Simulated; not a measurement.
# CsCd4As3, r2SCAN with spin-orbit coupling: a self-consistent calculation at fixed positions

Program: an electronic-structure code (development build), plane waves with its own PAW datasets. The cell matches entry 4326065 of the Crystallography Open Database, at 1.048 times its volume per atom.

## Input

Lengths are in Å, energies in eV and positions fractional. Keys for the starting density, mixing and convergence are left out.

```yaml
crystal:
  lattice:
    - [4.569691, 0.0, 0.0]
    - [0.0, 4.569691, 0.0]
    - [0.0, 0.0, 10.956491]
  atoms:
    - { symbol: Cs, position: [0.0, 0.0, 0.5] }
    - { symbol: Cd, position: [0.0, 0.5, 0.16323] }
    - { symbol: Cd, position: [0.5, 0.0, 0.16323] }
    - { symbol: Cd, position: [0.0, 0.5, 0.83677] }
    - { symbol: Cd, position: [0.5, 0.0, 0.83677] }
    - { symbol: As, position: [0.5, 0.5, 0.3015] }
    - { symbol: As, position: [0.5, 0.5, 0.6985] }
    - { symbol: As, position: [0.0, 0.0, 0.0] }
kpoints:
  mp_grid: { grid: [4, 4, 2], shift: [0.0, 0.0, 0.5] }
magnetization:
  noncollinear: true
  spin_orbit: true
scf:
  occupations: { method: fermi_dirac }
hamiltonian:
  pseudopotentials: { kind: paw_fr }
  xc: r2scan
basis:
  ecutwfc: 500
```

## Result

- Free energy: -53301.0307 eV per cell, -6662.6288 eV per atom (its zero depends on the PAW datasets)
- Energy extrapolated to zero smearing: -53301.0276 eV per cell
- Valence electrons: 134
- k-points at the start of the run: 6
- Spin: spinor wavefunctions, with every site's spin moment under 0.01 μB

Electrons near each atom are the smooth valence density's integral over a sphere (radii in Å: Cs 1.40, Cd 1.40, As 1.40). The spheres may overlap, only waves up to 11 Å⁻¹ are summed, and the values aren't ionic charges.

| Atom | Electrons |
|---|---|
| Cs 1 | 6.68 |
| Cd 2 | 18.68 |
| Cd 3 | 18.68 |
| Cd 4 | 18.68 |
| Cd 5 | 18.68 |
| As 6 | 14.02 |
| As 7 | 14.02 |
| As 8 | 14.06 |

Long-wave Fourier components of the smooth valence density, as its integral over the cell times exp(-iG·r), in electrons:

| h k l | d, Å | Re | Im |
|---|---|---|---|
| 0 0 1 | 10.957 | 37.1 | 0.00 |
| 0 0 2 | 5.478 | -34.0 | 0.00 |
| 0 1 0 | 4.570 | -7.29 | 0.00 |
| 1 0 0 | 4.570 | -7.29 | 0.00 |
| 0 1 1 | 4.218 | 14.9 | 0.00 |
| 0 1 -1 | 4.218 | 14.9 | 0.00 |
| 1 0 1 | 4.218 | 14.9 | 0.00 |
| 1 0 -1 | 4.218 | 14.9 | 0.00 |
| 0 0 3 | 3.652 | -34.2 | 0.00 |
| 0 1 2 | 3.509 | 32.8 | 0.00 |
| 0 1 -2 | 3.509 | 32.8 | 0.00 |
| 1 0 2 | 3.509 | 32.8 | 0.00 |
| 1 0 -2 | 3.509 | 32.8 | 0.00 |
| 1 1 0 | 3.231 | -21.1 | 0.00 |

This state isn't known to be the ground state.
